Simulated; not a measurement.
# OF2, RPBE: a self-consistent calculation at fixed positions

Program: an electronic-structure code (development build), plane waves with its own PAW datasets. The cell is a known structure type with other elements put in, then strained and with its atoms displaced. It was generated, and needn't be a real material.

## Input

Lengths are in Å, energies in eV and positions fractional. Keys for the starting density, mixing and convergence are left out.

```yaml
crystal:
  lattice:
    - [0.046766, 2.376963, 2.293854]
    - [2.275262, 0.02491, 2.31571]
    - [2.268714, 2.392271, 0.031458]
  atoms:
    - { symbol: O, position: [0.963135, 0.967068, 0.075119] }
    - { symbol: F, position: [0.184105, 0.298431, 0.288979] }
    - { symbol: F, position: [0.824526, 0.708627, 0.761352] }
kpoints:
  mp_grid: { grid: [7, 7, 7], shift: [0.0, 0.5, 0.5] }
magnetization:
  spin_polarized: false
scf:
  occupations: { method: fermi_dirac, width: 0.1244 }
  lower_state_search: "off"
hamiltonian:
  pseudopotentials: { kind: paw }
  xc: rpbe
basis:
  ecutwfc: 420
```

## Result

- Free energy: -2177.5170 eV per cell, -725.8390 eV per atom (its zero depends on the PAW datasets)
- Energy extrapolated to zero smearing: -2177.4466 eV per cell
- Valence electrons: 20
- k-points at the start of the run: 172
- Spin: not polarised

Electrons near each atom are the smooth valence density's integral over a sphere (radii in Å: O 0.95, F 0.96). The spheres may overlap, only waves up to 11 Å⁻¹ are summed, and the values aren't ionic charges.

| Atom | Electrons |
|---|---|
| O 1 | 5.10 |
| F 2 | 6.50 |
| F 3 | 6.50 |

Long-wave Fourier components of the smooth valence density, as its integral over the cell times exp(-iG·r), in electrons:

| h k l | d, Å | Re | Im |
|---|---|---|---|
| 1 1 1 | 2.698 | 3.11 | -0.01 |
| 0 1 0 | 2.660 | 0.99 | 0.79 |
| 0 0 1 | 2.648 | 2.54 | -1.52 |
| 1 0 0 | 2.624 | 7.74 | 0.70 |
| 1 0 1 | 2.372 | -5.10 | 0.77 |
| 1 1 0 | 2.289 | -5.79 | 1.82 |
| 0 1 1 | 2.248 | -4.91 | 0.61 |
| 2 1 1 | 1.650 | 7.06 | -0.84 |
| 1 1 2 | 1.646 | 7.61 | -3.23 |
| 0 1 -1 | 1.644 | 7.71 | 2.17 |
| 1 2 1 | 1.623 | 7.84 | -1.01 |
| 1 -1 0 | 1.618 | 6.47 | 0.10 |
| 1 0 -1 | 1.585 | 6.28 | 1.82 |
| 2 1 2 | 1.430 | 3.39 | -1.14 |

This state isn't known to be the ground state.
